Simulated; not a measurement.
# Sb2Au, PBE: a self-consistent calculation at fixed positions

Program: an electronic-structure code (development build), plane waves with its own PAW datasets. The cell is a crystal's, with a point defect. It was generated, and needn't be a real material.

## Input

Lengths are in Å, energies in eV and positions fractional. Keys for the starting density, mixing and convergence are left out.

```yaml
crystal:
  lattice:
    - [-0.002792, 3.257554, 3.233788]
    - [3.267685, -0.013539, 3.244535]
    - [3.24876, 3.249377, 0.005385]
  atoms:
    - { symbol: Sb, position: [0.999376, 0.079807, 0.990361] }
    - { symbol: Au, position: [0.274261, 0.242382, 0.234272] }
    - { symbol: Sb, position: [0.72342, 0.73067, 0.671692] }
kpoints:
  mp_grid: { grid: [5, 5, 5], shift: [0.5, 0.0, 0.5] }
magnetization:
  spin_polarized: false
scf:
  occupations: { method: fermi_dirac }
  lower_state_search: "off"
hamiltonian:
  pseudopotentials: { kind: paw }
  xc: pbe
basis:
  ecutwfc: 420
```

## Result

- Free energy: -26115.7877 eV per cell, -8705.2626 eV per atom (its zero depends on the PAW datasets)
- Energy extrapolated to zero smearing: -26115.7542 eV per cell
- Valence electrons: 49
- k-points at the start of the run: 63
- Spin: not polarised

Electrons near each atom are the smooth valence density's integral over a sphere (radii in Å: Sb 1.40, Au 1.40). The spheres may overlap, only waves up to 11 Å⁻¹ are summed, and the values aren't ionic charges.

| Atom | Electrons |
|---|---|
| Sb 1 | 13.44 |
| Au 2 | 17.99 |
| Sb 3 | 13.31 |

Long-wave Fourier components of the smooth valence density, as its integral over the cell times exp(-iG·r), in electrons:

| h k l | d, Å | Re | Im |
|---|---|---|---|
| 0 1 0 | 3.772 | 8.54 | -8.45 |
| 1 0 0 | 3.755 | 6.58 | -3.33 |
| 1 1 1 | 3.751 | 16.7 | 2.04 |
| 0 0 1 | 3.743 | 6.82 | -3.91 |
| 1 0 1 | 3.260 | -10.6 | -4.51 |
| 0 1 1 | 3.260 | -11.6 | -11.3 |
| 1 1 0 | 3.236 | -13.2 | -5.86 |
| 1 -1 0 | 2.313 | 21.5 | 1.91 |
| 1 2 1 | 2.302 | 17.1 | 0.22 |
| 0 1 -1 | 2.299 | 20.9 | -6.59 |
| 1 1 2 | 2.297 | 17.1 | 4.86 |
| 2 1 1 | 2.295 | 18.9 | 1.31 |
| 1 0 -1 | 2.291 | 21.7 | -4.73 |
| 0 2 1 | 1.971 | 5.84 | -2.21 |

This state isn't known to be the ground state.
